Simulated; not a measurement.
# Th4H8, PBEsol: a self-consistent calculation at fixed positions

Program: an electronic-structure code (development build), plane waves with its own PAW datasets. The cell is strained, with displaced atoms. It was generated, and needn't be a real material.

## Input

Lengths are in Å, energies in eV and positions fractional. Keys for the starting density, mixing and convergence are left out.

```yaml
crystal:
  lattice:
    - [-6.125574, 2.028987, 2.475072]
    - [4.153352, -0.015882, 5.133372]
    - [0.018144, 4.14643, -0.027735]
  atoms:
    - { symbol: Th, position: [0.990995, 0.000678, 0.005955] }
    - { symbol: Th, position: [0.010428, 0.49367, 0.504447] }
    - { symbol: Th, position: [0.503552, 0.760898, 0.758043] }
    - { symbol: Th, position: [0.502037, 0.244799, 0.230173] }
    - { symbol: H, position: [0.114672, 0.18757, 0.413735] }
    - { symbol: H, position: [0.130478, 0.691105, 0.946498] }
    - { symbol: H, position: [0.62584, 0.939238, 0.174473] }
    - { symbol: H, position: [0.610962, 0.43226, 0.708665] }
    - { symbol: H, position: [0.39542, 0.568554, 0.311425] }
    - { symbol: H, position: [0.346555, 0.059397, 0.793505] }
    - { symbol: H, position: [0.882944, 0.307563, 0.044769] }
    - { symbol: H, position: [0.881889, 0.82655, 0.578595] }
kpoints:
  mp_grid: { grid: [3, 3, 5], shift: [0.5, 0.5, 0.5] }
magnetization:
  spin_polarized: false
scf:
  occupations: { method: fermi_dirac }
  lower_state_search: "off"
hamiltonian:
  pseudopotentials: { kind: paw }
  xc: pbesol
basis:
  ecutwfc: 420
```

## Result

- Free energy: -52355.2004 eV per cell, -4362.9334 eV per atom (its zero depends on the PAW datasets)
- Energy extrapolated to zero smearing: -52355.1100 eV per cell
- Valence electrons: 56
- k-points at the start of the run: 23
- Spin: not polarised

Electrons near each atom are the smooth valence density's integral over a sphere (radii in Å: Th 1.40, H 0.66). The spheres may overlap, only waves up to 11 Å⁻¹ are summed, and the values aren't ionic charges.

| Atom | Electrons |
|---|---|
| Th 1 | 8.52 |
| Th 2 | 8.47 |
| Th 3 | 8.50 |
| Th 4 | 8.48 |
| H 5 | 0.67 |
| H 6 | 0.65 |
| H 7 | 0.68 |
| H 8 | 0.65 |
| H 9 | 0.65 |
| H 10 | 0.66 |
| H 11 | 0.67 |
| H 12 | 0.66 |

Long-wave Fourier components of the smooth valence density, as its integral over the cell times exp(-iG·r), in electrons:

| h k l | d, Å | Re | Im |
|---|---|---|---|
| 1 0 0 | 6.334 | 0.05 | 0.12 |
| 0 1 0 | 6.318 | 1.10 | -0.44 |
| 1 -1 0 | 5.311 | -0.42 | 1.47 |
| 0 0 1 | 3.958 | 1.30 | 0.10 |
| 1 1 0 | 3.937 | -0.30 | 0.31 |
| 1 0 1 | 3.923 | -1.00 | 0.76 |
| 1 -1 1 | 3.490 | 0.17 | -0.84 |
| 0 1 1 | 3.486 | -0.03 | -0.29 |
| 0 1 -1 | 3.237 | 17.1 | -0.05 |
| 2 -1 0 | 3.233 | -0.05 | 1.34 |
| 1 -2 0 | 3.226 | 17.0 | -0.17 |
| 1 1 1 | 3.194 | 16.6 | -0.10 |
| 2 0 0 | 3.167 | 16.6 | -0.43 |
| 0 2 0 | 3.159 | 0.04 | 0.68 |

This state isn't known to be the ground state.
